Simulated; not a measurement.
# Sc2Au2Si2, PBE: a self-consistent calculation at fixed positions

Program: an electronic-structure code (development build), plane waves with its own PAW datasets. The cell is strained, with displaced atoms. It was generated, and needn't be a real material.

## Input

Lengths are in Å, energies in eV and positions fractional. Keys for the starting density, mixing and convergence are left out.

```yaml
crystal:
  lattice:
    - [4.133644, -0.019788, -0.005329]
    - [-2.083959, 3.57759, -0.009838]
    - [-0.008607, -0.023318, 6.689324]
  atoms:
    - { symbol: Sc, position: [0.982774, 0.961971, 0.495112] }
    - { symbol: Au, position: [0.666616, 0.331429, 0.220078] }
    - { symbol: Au, position: [0.647931, 0.296392, 0.795326] }
    - { symbol: Sc, position: [0.9792, 0.008844, 0.996808] }
    - { symbol: Si, position: [0.38099, 0.686911, 0.310426] }
    - { symbol: Si, position: [0.324072, 0.668432, 0.713348] }
kpoints:
  mp_grid: { grid: [5, 5, 3], shift: [0.0, 0.5, 0.5] }
magnetization:
  spin_polarized: false
scf:
  occupations: { method: cold, width: 0.2297 }
  lower_state_search: "off"
hamiltonian:
  pseudopotentials: { kind: paw }
  xc: pbe
basis:
  ecutwfc: 420
```

## Result

- Free energy: -31845.5505 eV per cell, -5307.5917 eV per atom (its zero depends on the PAW datasets)
- Energy extrapolated to zero smearing: -31845.5485 eV per cell
- Valence electrons: 68
- k-points at the start of the run: 38
- Spin: not polarised

Electrons near each atom are the smooth valence density's integral over a sphere (radii in Å: Sc 1.40, Au 1.40, Si 1.40). The spheres may overlap, only waves up to 11 Å⁻¹ are summed, and the values aren't ionic charges.

| Atom | Electrons |
|---|---|
| Sc 1 | 9.79 |
| Au 2 | 18.25 |
| Au 3 | 18.29 |
| Sc 4 | 9.74 |
| Si 5 | 3.80 |
| Si 6 | 3.77 |

Long-wave Fourier components of the smooth valence density, as the integral over the cell of the density times exp(-iG·r), in electrons:

| h k l | d, Å | Re | Im |
|---|---|---|---|
| 0 0 1 | 6.689 | 6.11 | -0.36 |
| 1 -1 0 | 3.592 | -1.98 | -19.0 |
| 0 1 0 | 3.567 | 2.49 | -20.2 |
| 1 0 0 | 3.562 | -2.24 | 21.5 |
| 0 0 2 | 3.345 | -11.1 | 3.28 |
| 1 -1 1 | 3.166 | -3.85 | -4.55 |
| 1 -1 -1 | 3.163 | -2.08 | -2.09 |
| 0 1 -1 | 3.157 | -2.45 | -10.3 |
| 1 0 -1 | 3.151 | -4.04 | 6.20 |
| 0 1 1 | 3.139 | -0.75 | -5.60 |
| 1 0 1 | 3.136 | -1.41 | 4.64 |
| 1 -1 2 | 2.449 | 20.7 | 12.7 |
| 0 1 -2 | 2.449 | 15.4 | 14.7 |
| 1 -1 -2 | 2.446 | 18.8 | 14.2 |

This state isn't known to be the ground state.
